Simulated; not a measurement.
# TlBiS2, HSE06: a self-consistent calculation at fixed positions

Program: an electronic-structure code (development build), plane waves with its own PAW datasets. The cell is strained, with displaced atoms. It was generated, and needn't be a real material.

## Input

Lengths are in Å, energies in eV and positions fractional. Keys for the starting density, mixing and convergence are left out.

```yaml
crystal:
  lattice:
    - [2.073022, 3.433885, -0.044498]
    - [-1.964143, 3.371023, -0.074402]
    - [0.01683, -2.390251, 7.036291]
  atoms:
    - { symbol: Tl, position: [0.491855, 0.50067, 0.493068] }
    - { symbol: Bi, position: [0.017082, 0.012961, 0.009709] }
    - { symbol: S, position: [0.261557, 0.271236, 0.777671] }
    - { symbol: S, position: [0.724512, 0.752794, 0.197887] }
kpoints:
  mp_grid: { grid: [3, 3, 2], shift: [0, 0, 0] }
magnetization:
  spin_polarized: false
scf:
  occupations: { method: fermi_dirac }
hamiltonian:
  pseudopotentials: { kind: paw }
  xc: hse06
basis:
  ecutwfc: 420
```

## Result

The hybrid ran on the mesh above. Its free energy and density were then corrected to a 5×5×3 mesh, by adding the change that a PBE run showed between the two meshes.

- Free energy: -25654.1492 eV per cell, -6413.5373 eV per atom (its zero depends on the PAW datasets)
- Valence electrons: 40
- k-points at the start of the run: 10
- Spin: not polarised

Electrons near each atom are the smooth valence density's integral over a sphere (radii in Å: Tl 1.40, Bi 1.40, S 1.32). The spheres may overlap, only waves up to 11 Å⁻¹ are summed, and the values aren't ionic charges.

| Atom | Electrons |
|---|---|
| Tl 1 | 11.21 |
| Bi 2 | 12.73 |
| S 3 | 5.31 |
| S 4 | 5.43 |

Long-wave Fourier components of the smooth valence density, as its integral over the cell times exp(-iG·r), in electrons:

| h k l | d, Å | Re | Im |
|---|---|---|---|
| 0 0 1 | 6.993 | 4.19 | -1.04 |
| 0 0 2 | 3.496 | 11.2 | -1.26 |
| 1 0 0 | 3.469 | 0.19 | -1.38 |
| 1 1 -1 | 3.375 | 0.42 | -1.09 |
| 0 1 0 | 3.361 | 0.58 | -0.64 |
| 1 0 -1 | 3.341 | 10.1 | -0.14 |
| 0 1 -1 | 3.284 | 10.2 | 0.36 |
| 1 1 0 | 3.201 | 9.83 | -1.03 |
| 1 0 1 | 2.917 | 18.9 | -0.02 |
| 1 1 -2 | 2.900 | 18.9 | -1.67 |
| 0 1 1 | 2.826 | 18.3 | -0.77 |
| 1 0 -2 | 2.703 | -0.80 | 0.51 |
| 0 1 -2 | 2.693 | -0.95 | 1.27 |
| 1 1 1 | 2.597 | -1.01 | -2.25 |

This state isn't known to be the ground state.
